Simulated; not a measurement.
# Sc4Sb2, a composed functional: a self-consistent calculation at fixed positions

Program: an electronic-structure code (development build), plane waves with its own PAW datasets. The cell matches entry 8100587 of the Crystallography Open Database, at 0.987 times its volume per atom.

## Input

Lengths are in Å, energies in eV and positions fractional. Keys for the starting density, mixing and convergence are left out.

```yaml
crystal:
  lattice:
    - [4.192504, 0.0, 0.0]
    - [0.0, 4.192504, 0.0]
    - [0.0, 0.0, 7.779679]
  atoms:
    - { symbol: Sc, position: [0.75, 0.25, 0.0] }
    - { symbol: Sc, position: [0.25, 0.75, 0.0] }
    - { symbol: Sc, position: [0.25, 0.25, 0.3452] }
    - { symbol: Sc, position: [0.75, 0.75, 0.6548] }
    - { symbol: Sb, position: [0.25, 0.25, 0.71946] }
    - { symbol: Sb, position: [0.75, 0.75, 0.28054] }
kpoints:
  mp_grid: { grid: [4, 4, 3], shift: [0.5, 0.5, 0.5] }
magnetization:
  spin_polarized: false
scf:
  occupations: { method: cold, width: 0.0506 }
  lower_state_search: "off"
hamiltonian:
  pseudopotentials: { kind: paw }
  xc:
    exchange: { pbe: { weight: 1.0, kappa: 1.192, mu: 0.2618 } }
    correlation: pbe
basis:
  ecutwfc: 420
```

## Result

- Free energy: -21665.3081 eV per cell, -3610.8847 eV per atom (its zero depends on the PAW datasets)
- Energy extrapolated to zero smearing: -21665.3077 eV per cell
- Valence electrons: 74
- k-points at the start of the run: 6
- Spin: not polarised

Electrons near each atom are the smooth valence density's integral over a sphere (radii in Å: Sc 1.40, Sb 1.40). The spheres may overlap, only waves up to 11 Å⁻¹ are summed, and the values aren't ionic charges.

| Atom | Electrons |
|---|---|
| Sc 1 | 9.64 |
| Sc 2 | 9.64 |
| Sc 3 | 9.49 |
| Sc 4 | 9.49 |
| Sb 5 | 13.34 |
| Sb 6 | 13.34 |

Long-wave Fourier components of the smooth valence density, as its integral over the cell times exp(-iG·r), in electrons:

| h k l | d, Å | Re | Im |
|---|---|---|---|
| 0 0 1 | 7.780 | 3.54 | 0.00 |
| 0 0 2 | 3.890 | -10.1 | 0.00 |
| 0 1 1 | 3.691 | 8.13 | 0.00 |
| 0 1 -1 | 3.691 | -8.13 | 0.00 |
| 1 0 1 | 3.691 | 8.13 | 0.00 |
| 1 0 -1 | 3.691 | -8.13 | 0.00 |
| 1 1 0 | 2.965 | -17.7 | 0.00 |
| 1 -1 0 | 2.965 | 17.7 | 0.00 |
| 0 1 2 | 2.852 | 4.63 | 0.00 |
| 0 1 -2 | 2.852 | -4.63 | 0.00 |
| 1 0 2 | 2.852 | 4.63 | 0.00 |
| 1 0 -2 | 2.852 | -4.63 | 0.00 |
| 1 1 1 | 2.770 | 21.4 | 0.00 |
| 1 1 -1 | 2.770 | 21.4 | 0.00 |

This state isn't known to be the ground state.
